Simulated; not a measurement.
# Zr5Os5, r2SCAN: a self-consistent calculation at fixed positions

Program: an electronic-structure code (development build), plane waves with its own PAW datasets. The cell is a slab in vacuum. It was generated, and needn't be a real material.

## Input

Lengths are in Å, energies in eV and positions fractional. Keys for the starting density, mixing and convergence are left out.

```yaml
crystal:
  lattice:
    - [3.346667, 0.0, 0.0]
    - [0.013725, -3.360686, 0.0]
    - [0.0, 0.0, 32.14187844]
  atoms:
    - { symbol: Zr, position: [0.4913, 0.472652, 0.32063002] }
    - { symbol: Zr, position: [0.475065, 0.515659, 0.42599632] }
    - { symbol: Zr, position: [0.497474, 0.502759, 0.52523079] }
    - { symbol: Zr, position: [0.480515, 0.485039, 0.63309158] }
    - { symbol: Zr, position: [0.49302, 0.442374, 0.7355475] }
    - { symbol: Os, position: [0.95303, 0.974612, 0.2644525] }
    - { symbol: Os, position: [0.983582, 0.028082, 0.37206509] }
    - { symbol: Os, position: [0.004921, 0.992567, 0.47644701] }
    - { symbol: Os, position: [0.992066, 0.985446, 0.57807703] }
    - { symbol: Os, position: [0.977293, 0.016944, 0.68365882] }
kpoints:
  mp_grid: { grid: [5, 5, 1], shift: [0.0, 0.0, 0.0] }
magnetization:
  spin_polarized: false
scf:
  occupations: { method: gaussian, width: 0.0207 }
  lower_state_search: "off"
hamiltonian:
  pseudopotentials: { kind: paw }
  xc: r2scan
efield:
  axis: 3
  dipole_correction: true
basis:
  ecutwfc: 500
```

## Result

- Free energy: -77963.0597 eV per cell, -7796.3060 eV per atom (its zero depends on the PAW datasets)
- Energy extrapolated to zero smearing: -77963.0574 eV per cell
- Valence electrons: 140
- k-points at the start of the run: 13
- Spin: not polarised

Electrons near each atom are the smooth valence density's integral over a sphere (radii in Å: Zr 1.40, Os 1.40). The spheres may overlap, only waves up to 11 Å⁻¹ are summed, and the values aren't ionic charges.

| Atom | Electrons |
|---|---|
| Zr 1 | 9.98 |
| Zr 2 | 10.05 |
| Zr 3 | 10.08 |
| Zr 4 | 10.02 |
| Zr 5 | 9.92 |
| Os 6 | 14.43 |
| Os 7 | 14.77 |
| Os 8 | 14.88 |
| Os 9 | 14.71 |
| Os 10 | 14.81 |

Long-wave Fourier components of the smooth valence density, as its integral over the cell times exp(-iG·r), in electrons:

| h k l | d, Å | Re | Im |
|---|---|---|---|
| 0 0 1 | 32.142 | -85.3 | -1.13 |
| 0 0 2 | 16.071 | -4.74 | -0.53 |
| 0 0 3 | 10.714 | 25.7 | 0.98 |
| 0 0 4 | 8.036 | 7.07 | 2.33 |
| 0 0 5 | 6.428 | -16.5 | -3.04 |
| 0 0 6 | 5.357 | -4.03 | -2.66 |
| 0 0 7 | 4.592 | 8.48 | 5.13 |
| 0 0 8 | 4.018 | 6.38 | 4.24 |
| 0 0 9 | 3.571 | -7.30 | -16.0 |
| 0 1 0 | 3.361 | 17.7 | -3.25 |
| 1 0 0 | 3.347 | 17.0 | 2.98 |
| 0 1 1 | 3.342 | -7.57 | -6.93 |
| 0 1 -1 | 3.342 | -13.4 | 8.30 |
| 1 0 1 | 3.329 | -8.37 | -7.67 |

This state isn't known to be the ground state.
